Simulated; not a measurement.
# As2Tl6Se6, a composed functional: a self-consistent calculation at fixed positions

Program: an electronic-structure code (development build), plane waves with its own PAW datasets. The cell is a known structure type with other elements put in, at an estimated volume. It was generated, and needn't be a real material.

## Input

Lengths are in Å, energies in eV and positions fractional. Keys for the starting density, mixing and convergence are left out.

```yaml
crystal:
  lattice:
    - [5.950037, 3.435255, 3.074988]
    - [-5.950037, 3.435255, 3.074988]
    - [0.0, -6.870511, 3.074988]
  atoms:
    - { symbol: As, position: [0.0, 0.0, 0.0] }
    - { symbol: As, position: [0.5, 0.5, 0.5] }
    - { symbol: Tl, position: [0.4789, 0.2835, 0.9216] }
    - { symbol: Tl, position: [0.9216, 0.4789, 0.2835] }
    - { symbol: Tl, position: [0.2835, 0.9216, 0.4789] }
    - { symbol: Tl, position: [0.4216, 0.7835, 0.9789] }
    - { symbol: Tl, position: [0.7835, 0.9789, 0.4216] }
    - { symbol: Tl, position: [0.9789, 0.4216, 0.7835] }
    - { symbol: Se, position: [0.5819, 0.2462, 0.2717] }
    - { symbol: Se, position: [0.2717, 0.5819, 0.2462] }
    - { symbol: Se, position: [0.2462, 0.2717, 0.5819] }
    - { symbol: Se, position: [0.7717, 0.7462, 0.0819] }
    - { symbol: Se, position: [0.7462, 0.0819, 0.7717] }
    - { symbol: Se, position: [0.0819, 0.7717, 0.7462] }
kpoints:
  mp_grid: { grid: [3, 3, 3], shift: [0.5, 0.5, 0.5] }
magnetization:
  spin_polarized: false
scf:
  occupations: { method: fermi_dirac }
  lower_state_search: "off"
hamiltonian:
  pseudopotentials: { kind: paw }
  xc: { exchange: r2scan, correlation: pbe }
basis:
  ecutwfc: 500
```

## Result

- Free energy: -111331.9906 eV per cell, -7952.2850 eV per atom (its zero depends on the PAW datasets)
- Energy extrapolated to zero smearing: -111331.9318 eV per cell
- Valence electrons: 204
- k-points at the start of the run: 6
- Spin: not polarised

Electrons near each atom are the smooth valence density's integral over a sphere (radii in Å: As 1.40, Tl 1.40, Se 1.40). The spheres may overlap, only waves up to 11 Å⁻¹ are summed, and the values aren't ionic charges.

| Atom | Electrons |
|---|---|
| As 1 | 13.78 |
| As 2 | 13.78 |
| Tl 3 | 11.31 |
| Tl 4 | 11.31 |
| Tl 5 | 11.31 |
| Tl 6 | 11.31 |
| Tl 7 | 11.31 |
| Tl 8 | 11.31 |
| Se 9 | 15.09 |
| Se 10 | 15.09 |
| Se 11 | 15.09 |
| Se 12 | 15.09 |
| Se 13 | 15.09 |
| Se 14 | 15.09 |

Long-wave Fourier components of the smooth valence density, as the integral over the cell of the density times exp(-iG·r), in electrons:

| h k l | d, Å | Re | Im |
|---|---|---|---|
| 0 1 -1 | 5.950 | 2.63 | 0.00 |
| 1 0 -1 | 5.950 | 2.63 | 0.00 |
| 1 -1 0 | 5.950 | 2.63 | 0.00 |
| 0 1 1 | 4.210 | 17.4 | 36.3 |
| 1 0 1 | 4.210 | 17.4 | 36.3 |
| 1 1 0 | 4.210 | 17.4 | 36.3 |
| 0 1 -2 | 3.588 | 13.0 | 5.24 |
| 0 2 -1 | 3.588 | -13.0 | 5.24 |
| 1 0 -2 | 3.588 | -13.0 | -5.24 |
| 1 -2 0 | 3.588 | 13.0 | 5.24 |
| 2 0 -1 | 3.588 | 13.0 | -5.24 |
| 2 -1 0 | 3.588 | -13.0 | 5.24 |
| 0 0 2 | 3.437 | -3.12 | 8.68 |
| 0 2 0 | 3.437 | -3.12 | 8.68 |

This state isn't known to be the ground state.
